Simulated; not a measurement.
# Zn2O2CaAs2, a composed functional: a self-consistent calculation at fixed positions

Program: an electronic-structure code (development build), plane waves with its own PAW datasets. The cell is a known structure type with other elements put in, at an estimated volume. It was generated, and needn't be a real material.

## Input

Lengths are in Å, energies in eV and positions fractional. Keys for the starting density, mixing and convergence are left out.

```yaml
crystal:
  lattice:
    - [2.654042, 4.596934, 0.0]
    - [-2.654042, 4.596934, 0.0]
    - [0.0, 0.0, 7.859654]
  atoms:
    - { symbol: Zn, position: [0.6667, 0.6666, 0.7] }
    - { symbol: Zn, position: [0.3333, 0.3334, 0.3] }
    - { symbol: O, position: [0.6667, 0.6666, 0.45] }
    - { symbol: O, position: [0.3333, 0.3334, 0.55] }
    - { symbol: Ca, position: [0.0, 0.0, 0.0] }
    - { symbol: As, position: [0.6667, 0.6666, 0.25] }
    - { symbol: As, position: [0.3333, 0.3334, 0.75] }
kpoints:
  mp_grid: { grid: [4, 4, 3], shift: [0.0, 0.0, 0.5] }
magnetization:
  spin_polarized: false
scf:
  occupations: { method: fermi_dirac, width: 0.0118 }
  lower_state_search: "off"
hamiltonian:
  pseudopotentials: { kind: paw }
  xc: { exchange: r2scan, correlation: pbe }
basis:
  ecutwfc: 500
```

## Result

- Free energy: -19333.2314 eV per cell, -2761.8902 eV per atom (its zero depends on the PAW datasets)
- Energy extrapolated to zero smearing: -19333.2312 eV per cell
- Valence electrons: 76
- k-points at the start of the run: 17
- Spin: not polarised

Electrons near each atom are the smooth valence density's integral over a sphere (radii in Å: Zn 1.40, O 0.95, Ca 1.40, As 1.40). The spheres may overlap, only waves up to 11 Å⁻¹ are summed, and the values aren't ionic charges.

| Atom | Electrons |
|---|---|
| Zn 1 | 10.97 |
| Zn 2 | 10.97 |
| O 3 | 5.95 |
| O 4 | 5.95 |
| Ca 5 | 8.17 |
| As 6 | 14.98 |
| As 7 | 14.98 |

Long-wave Fourier components of the smooth valence density, as its integral over the cell times exp(-iG·r), in electrons:

| h k l | d, Å | Re | Im |
|---|---|---|---|
| 0 0 1 | 7.860 | -9.17 | 0.00 |
| 0 1 0 | 4.597 | -20.6 | 0.00 |
| 1 0 0 | 4.597 | -20.6 | 0.00 |
| 1 1 0 | 4.597 | -20.6 | 0.00 |
| 0 1 1 | 3.968 | 21.5 | 0.00 |
| 0 1 -1 | 3.968 | 7.24 | 0.00 |
| 1 0 1 | 3.968 | 21.5 | 0.00 |
| 1 0 -1 | 3.968 | 7.23 | 0.00 |
| 1 1 1 | 3.968 | 7.23 | 0.00 |
| 1 1 -1 | 3.968 | 21.5 | 0.00 |
| 0 0 2 | 3.930 | -23.7 | 0.00 |
| 0 1 2 | 2.987 | 22.7 | 0.00 |
| 0 1 -2 | 2.987 | 14.7 | 0.00 |
| 1 0 2 | 2.987 | 22.7 | 0.00 |

This state isn't known to be the ground state.
